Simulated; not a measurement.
# SmSi2Ru2, r2SCAN: a self-consistent calculation at fixed positions

Program: an electronic-structure code (development build), plane waves with its own PAW datasets. The cell matches entry 1538169 of the Crystallography Open Database, at 0.970 times its volume per atom.

## Input

Lengths are in Å, energies in eV and positions fractional. Keys for the starting density, mixing and convergence are left out.

```yaml
crystal:
  lattice:
    - [0.0, 4.129128, 0.0]
    - [4.129128, 0.0, 0.0]
    - [2.064564, 2.064564, -4.781562]
  atoms:
    - { symbol: Sm, position: [0.0, 0.0, 0.0] }
    - { symbol: Si, position: [0.375, 0.375, 0.25] }
    - { symbol: Si, position: [0.625, 0.625, 0.75] }
    - { symbol: Ru, position: [0.75, 0.25, 0.5] }
    - { symbol: Ru, position: [0.25, 0.75, 0.5] }
kpoints:
  mp_grid: { grid: [5, 5, 4], shift: [0.5, 0.5, 0.0] }
magnetization:
  spin_polarized: false
scf:
  occupations: { method: fermi_dirac }
  lower_state_search: standard
hamiltonian:
  pseudopotentials: { kind: paw }
  xc: r2scan
basis:
  ecutwfc: 500
```

## Result

- Free energy: -21317.1789 eV per cell, -4263.4358 eV per atom (its zero depends on the PAW datasets)
- Energy extrapolated to zero smearing: -21317.0702 eV per cell
- Valence electrons: 56
- k-points at the start of the run: 51 (the crystal's symmetry wasn't imposed)
- Spin: not polarised

Electrons near each atom are the smooth valence density's integral over a sphere (radii in Å: Sm 1.40, Si 1.40, Ru 1.40). The spheres may overlap, only waves up to 11 Å⁻¹ are summed, and the values aren't ionic charges.

| Atom | Electrons |
|---|---|
| Sm 1 | 13.72 |
| Si 2 | 4.04 |
| Si 3 | 4.04 |
| Ru 4 | 15.50 |
| Ru 5 | 15.50 |

Long-wave Fourier components of the smooth valence density, as its integral over the cell times exp(-iG·r), in electrons:

| h k l | d, Å | Re | Im |
|---|---|---|---|
| 0 0 1 | 4.782 | -14.0 | 0.00 |
| 0 1 0 | 3.791 | 7.95 | 0.00 |
| 0 1 1 | 3.791 | 7.95 | 0.00 |
| 1 0 0 | 3.791 | 7.95 | 0.00 |
| 1 0 1 | 3.791 | 7.95 | 0.00 |
| 1 1 1 | 2.920 | -8.47 | 0.00 |
| 1 -1 0 | 2.920 | -8.47 | 0.00 |
| 0 1 2 | 2.523 | 7.97 | 0.00 |
| 0 1 -1 | 2.523 | 7.97 | 0.00 |
| 1 0 2 | 2.523 | 7.97 | 0.00 |
| 1 0 -1 | 2.523 | 7.97 | 0.00 |
| 1 1 0 | 2.492 | 22.9 | 0.00 |
| 1 1 2 | 2.492 | 22.9 | 0.00 |
| 1 -1 1 | 2.492 | 22.9 | 0.00 |

This state isn't known to be the ground state.
